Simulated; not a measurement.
# Te2Ho6Fe, PBE: a self-consistent calculation at fixed positions

Program: an electronic-structure code (development build), plane waves with its own PAW datasets. The cell is a known structure type with other elements put in, then strained and with its atoms displaced. It was generated, and needn't be a real material.

## Input

Lengths are in Å, energies in eV and positions fractional. Keys for the starting density, mixing and convergence are left out.

```yaml
crystal:
  lattice:
    - [8.019536, 0.033152, -0.019898]
    - [-3.981058, 6.980949, -0.019221]
    - [-0.00969, -0.016403, 3.901123]
  atoms:
    - { symbol: Te, position: [0.33453, 0.664189, 0.051132] }
    - { symbol: Te, position: [0.655052, 0.321728, 0.01413] }
    - { symbol: Ho, position: [0.597444, 0.01057, 0.524439] }
    - { symbol: Ho, position: [0.402657, 0.406018, 0.504586] }
    - { symbol: Ho, position: [0.97962, 0.585151, 0.533497] }
    - { symbol: Fe, position: [0.991131, 0.022037, 0.506661] }
    - { symbol: Ho, position: [0.260027, 0.006971, 0.025485] }
    - { symbol: Ho, position: [0.760864, 0.756835, 0.031815] }
    - { symbol: Ho, position: [0.000843, 0.235104, 0.981568] }
kpoints:
  mp_grid: { grid: [3, 3, 5], shift: [0.5, 0.5, 0.5] }
magnetization:
  spin_polarized: false
scf:
  occupations: { method: fermi_dirac }
  lower_state_search: "off"
hamiltonian:
  pseudopotentials: { kind: paw }
  xc: pbe
basis:
  ecutwfc: 420
```

## Result

- Free energy: -86347.3959 eV per cell, -9594.1551 eV per atom (its zero depends on the PAW datasets)
- Energy extrapolated to zero smearing: -86345.5101 eV per cell
- Valence electrons: 174
- k-points at the start of the run: 23
- Spin: not polarised

Electrons near each atom are the smooth valence density's integral over a sphere (radii in Å: Te 1.40, Ho 1.40, Fe 1.40). The spheres may overlap, only waves up to 11 Å⁻¹ are summed, and the values aren't ionic charges.

| Atom | Electrons |
|---|---|
| Te 1 | 14.32 |
| Te 2 | 14.38 |
| Ho 3 | 19.07 |
| Ho 4 | 19.06 |
| Ho 5 | 19.02 |
| Fe 6 | 15.73 |
| Ho 7 | 19.09 |
| Ho 8 | 19.09 |
| Ho 9 | 19.21 |

Long-wave Fourier components of the smooth valence density, as its integral over the cell times exp(-iG·r), in electrons:

| h k l | d, Å | Re | Im |
|---|---|---|---|
| 0 1 0 | 6.997 | 9.83 | -5.63 |
| 1 0 0 | 6.983 | 6.64 | 2.68 |
| 1 -1 0 | 6.933 | 9.12 | 1.08 |
| 1 1 0 | 4.047 | -1.39 | 1.94 |
| 1 -2 0 | 4.018 | -1.29 | 5.01 |
| 2 -1 0 | 4.010 | 5.42 | 1.44 |
| 0 0 1 | 3.901 | 9.00 | -1.74 |
| 0 2 0 | 3.499 | 13.3 | -8.58 |
| 2 0 0 | 3.491 | 13.2 | 8.37 |
| 2 -2 0 | 3.467 | 11.2 | 9.57 |
| 0 1 -1 | 3.419 | -0.59 | 2.34 |
| 1 0 -1 | 3.418 | 4.22 | -7.82 |
| 1 -1 -1 | 3.400 | 4.00 | 2.03 |
| 1 -1 1 | 3.400 | 1.24 | -6.13 |

This state isn't known to be the ground state.
